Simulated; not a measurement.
# S4SiInCd, PBE: a self-consistent calculation at fixed positions

Program: an electronic-structure code (development build), plane waves with its own PAW datasets. The cell is a crystal's, with a point defect. It was generated, and needn't be a real material.

## Input

Lengths are in Å, energies in eV and positions fractional. Keys for the starting density, mixing and convergence are left out.

```yaml
crystal:
  lattice:
    - [4.007326, 0.045039, 0.037961]
    - [-1.964658, 3.225747, -0.047157]
    - [0.123384, -0.105752, 13.294432]
  atoms:
    - { symbol: S, position: [0.979894, 0.990638, 0.343387] }
    - { symbol: S, position: [0.338476, 0.65283, 0.109432] }
    - { symbol: Si, position: [0.312457, 0.666914, 0.283057] }
    - { symbol: In, position: [0.327924, 0.670441, 0.804023] }
    - { symbol: Cd, position: [0.989863, 0.011129, 0.538941] }
    - { symbol: S, position: [0.693378, 0.354917, 0.918393] }
    - { symbol: S, position: [0.36503, 0.65774, 0.615201] }
kpoints:
  mp_grid: { grid: [5, 6, 2], shift: [0.0, 0.0, 0.0] }
magnetization:
  spin_polarized: false
scf:
  occupations: { method: fermi_dirac }
  lower_state_search: "off"
hamiltonian:
  pseudopotentials: { kind: paw }
  xc: pbe
basis:
  ecutwfc: 420
```

## Result

- Free energy: -18096.5121 eV per cell, -2585.2160 eV per atom (its zero depends on the PAW datasets)
- Energy extrapolated to zero smearing: -18096.4491 eV per cell
- Valence electrons: 61
- k-points at the start of the run: 32
- Spin: not polarised

Electrons near each atom are the smooth valence density's integral over a sphere (radii in Å: S 1.32, Si 1.40, In 1.40, Cd 1.40). The spheres may overlap, only waves up to 11 Å⁻¹ are summed, and the values aren't ionic charges.

| Atom | Electrons |
|---|---|
| S 1 | 5.37 |
| S 2 | 5.03 |
| Si 3 | 3.25 |
| In 4 | 11.35 |
| Cd 5 | 18.89 |
| S 6 | 5.07 |
| S 7 | 5.50 |

Long-wave Fourier components of the smooth valence density, as its integral over the cell times exp(-iG·r), in electrons:

| h k l | d, Å | Re | Im |
|---|---|---|---|
| 0 0 1 | 13.291 | -13.4 | 11.0 |
| 0 0 2 | 6.646 | 6.83 | -1.41 |
| 0 0 3 | 4.430 | -14.8 | 10.6 |
| 1 0 0 | 3.446 | 8.31 | -9.45 |
| 1 -1 0 | 3.374 | 8.39 | 13.3 |
| 1 0 1 | 3.342 | -13.1 | -4.03 |
| 1 0 -1 | 3.330 | -21.5 | 2.16 |
| 0 0 4 | 3.323 | 0.79 | -22.2 |
| 1 -1 1 | 3.290 | -22.9 | -5.37 |
| 1 -1 -1 | 3.251 | -13.5 | 0.85 |
| 0 1 0 | 3.247 | 7.49 | 9.83 |
| 0 1 -1 | 3.167 | -13.5 | 3.84 |
| 0 1 1 | 3.142 | -21.7 | -1.93 |
| 1 0 2 | 3.068 | 11.6 | 3.39 |

This state isn't known to be the ground state.
